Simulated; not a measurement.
# Ir2CB2Ce, PBE: a self-consistent calculation at fixed positions

Program: an electronic-structure code (development build), plane waves with its own PAW datasets. The cell is strained, with displaced atoms. It was generated, and needn't be a real material.

## Input

Lengths are in Å, energies in eV and positions fractional. Keys for the starting density, mixing and convergence are left out.

```yaml
crystal:
  lattice:
    - [0.000367, 3.831604, -0.000167]
    - [3.831834, 0.000367, -0.000976]
    - [1.917413, 1.916209, -5.15635]
  atoms:
    - { symbol: Ir, position: [0.76758, 0.284664, 0.508996] }
    - { symbol: Ir, position: [0.231975, 0.738282, 0.499241] }
    - { symbol: C, position: [0.970235, 0.991235, 0.001551] }
    - { symbol: B, position: [0.164492, 0.143007, 0.714991] }
    - { symbol: B, position: [0.84974, 0.86675, 0.275927] }
    - { symbol: Ce, position: [0.524398, 0.455949, 0.001826] }
kpoints:
  mp_grid: { grid: [5, 5, 4], shift: [0.0, 0.0, 0.0] }
magnetization:
  spin_polarized: false
scf:
  occupations: { method: fermi_dirac }
  lower_state_search: "off"
hamiltonian:
  pseudopotentials: { kind: paw }
  xc: pbe
basis:
  ecutwfc: 420
```

## Result

- Free energy: -31011.9168 eV per cell, -5168.6528 eV per atom (its zero depends on the PAW datasets)
- Energy extrapolated to zero smearing: -31011.8440 eV per cell
- Valence electrons: 56
- k-points at the start of the run: 51
- Spin: not polarised

Electrons near each atom are the smooth valence density's integral over a sphere (radii in Å: Ir 1.40, C 1.06, B 1.15, Ce 1.40). The spheres may overlap, only waves up to 11 Å⁻¹ are summed, and the values aren't ionic charges.

| Atom | Electrons |
|---|---|
| Ir 1 | 16.41 |
| Ir 2 | 16.40 |
| C 3 | 4.32 |
| B 4 | 3.56 |
| B 5 | 3.64 |
| Ce 6 | 9.40 |

Long-wave Fourier components of the smooth valence density, as its integral over the cell times exp(-iG·r), in electrons:

| h k l | d, Å | Re | Im |
|---|---|---|---|
| 0 0 1 | 5.156 | -17.1 | 0.57 |
| 0 1 1 | 3.592 | 3.34 | -1.87 |
| 1 0 1 | 3.592 | -3.88 | 1.54 |
| 1 0 0 | 3.592 | 1.39 | 1.39 |
| 0 1 0 | 3.591 | -4.00 | -1.32 |
| 1 1 1 | 2.710 | -8.81 | 2.48 |
| 1 -1 0 | 2.709 | -9.91 | -2.67 |
| 0 0 2 | 2.578 | 20.0 | -1.12 |
| 0 1 2 | 2.559 | -6.38 | -0.40 |
| 1 0 2 | 2.559 | -0.05 | 0.74 |
| 1 0 -1 | 2.558 | -4.51 | 1.00 |
| 0 1 -1 | 2.558 | -1.00 | -0.77 |
| 1 1 2 | 2.399 | 18.8 | -1.10 |
| 1 -1 -1 | 2.398 | 19.0 | 0.69 |

This state isn't known to be the ground state.
